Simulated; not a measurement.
# Si2Pd4Mg2Se8, a composed functional: a self-consistent calculation at fixed positions

Program: an electronic-structure code (development build), plane waves with its own PAW datasets. The cell is a known structure type with other elements put in, then strained and with its atoms displaced. It was generated, and needn't be a real material.

## Input

Lengths are in Å, energies in eV and positions fractional. Keys for the starting density, mixing and convergence are left out.

```yaml
crystal:
  lattice:
    - [7.91505, 0.00229, -0.229329]
    - [0.001957, 6.663897, 0.070481]
    - [-0.187633, 0.067474, 6.734509]
  atoms:
    - { symbol: Si, position: [0.016031, 0.333151, 0.98375] }
    - { symbol: Si, position: [0.512366, 0.678598, 0.493973] }
    - { symbol: Pd, position: [0.259312, 0.181599, 0.506159] }
    - { symbol: Pd, position: [0.254835, 0.835377, 0.996788] }
    - { symbol: Pd, position: [0.746527, 0.166129, 0.476863] }
    - { symbol: Pd, position: [0.74943, 0.824846, 0.965585] }
    - { symbol: Mg, position: [0.987976, 0.65975, 0.499109] }
    - { symbol: Mg, position: [0.50091, 0.345666, 0.017292] }
    - { symbol: Se, position: [0.246656, 0.142152, 0.140401] }
    - { symbol: Se, position: [0.258363, 0.845169, 0.592418] }
    - { symbol: Se, position: [0.772822, 0.146656, 0.126724] }
    - { symbol: Se, position: [0.730138, 0.861408, 0.621595] }
    - { symbol: Se, position: [0.00155, 0.295865, 0.674903] }
    - { symbol: Se, position: [0.504537, 0.704529, 0.166108] }
    - { symbol: Se, position: [0.011137, 0.654775, 0.116371] }
    - { symbol: Se, position: [0.510811, 0.362151, 0.592552] }
kpoints:
  mp_grid: { grid: [3, 3, 3], shift: [0.5, 0.5, 0.5] }
magnetization:
  spin_polarized: false
scf:
  occupations: { method: fermi_dirac, width: 0.0144 }
  lower_state_search: "off"
hamiltonian:
  pseudopotentials: { kind: paw }
  xc: { exchange: rpbe, correlation: pbe }
basis:
  ecutwfc: 420
```

## Result

- Free energy: -76858.1323 eV per cell, -4803.6333 eV per atom (its zero depends on the PAW datasets)
- Energy extrapolated to zero smearing: -76858.1269 eV per cell
- Valence electrons: 228
- k-points at the start of the run: 14
- Spin: not polarised

Electrons near each atom are the smooth valence density's integral over a sphere (radii in Å: Si 1.40, Pd 1.40, Mg 1.40, Se 1.40). The spheres may overlap, only waves up to 11 Å⁻¹ are summed, and the values aren't ionic charges.

| Atom | Electrons |
|---|---|
| Si 1 | 3.66 |
| Si 2 | 3.82 |
| Pd 3 | 17.52 |
| Pd 4 | 17.48 |
| Pd 5 | 17.59 |
| Pd 6 | 17.46 |
| Mg 7 | 8.95 |
| Mg 8 | 8.89 |
| Se 9 | 15.31 |
| Se 10 | 15.27 |
| Se 11 | 15.23 |
| Se 12 | 15.56 |
| Se 13 | 15.37 |
| Se 14 | 15.35 |
| Se 15 | 15.21 |
| Se 16 | 15.35 |

Long-wave Fourier components of the smooth valence density, as its integral over the cell times exp(-iG·r), in electrons:

| h k l | d, Å | Re | Im |
|---|---|---|---|
| 1 0 0 | 7.906 | -2.15 | 0.69 |
| 0 0 1 | 6.725 | -4.16 | -3.69 |
| 0 1 0 | 6.663 | 27.7 | 1.09 |
| 1 0 -1 | 5.272 | 4.49 | -5.54 |
| 1 1 0 | 5.098 | 0.33 | 2.75 |
| 1 -1 0 | 5.091 | 0.23 | -1.45 |
| 1 0 1 | 4.985 | -2.96 | 5.45 |
| 0 1 1 | 4.783 | 2.02 | 31.9 |
| 0 1 -1 | 4.685 | -1.63 | 33.3 |
| 1 -1 -1 | 4.165 | 5.21 | -3.98 |
| 1 1 -1 | 4.104 | -0.84 | 1.86 |
| 1 1 1 | 4.023 | 1.21 | -7.28 |
| 1 -1 1 | 3.961 | -4.09 | 7.18 |
| 2 0 0 | 3.953 | -35.6 | -1.03 |

This state isn't known to be the ground state.
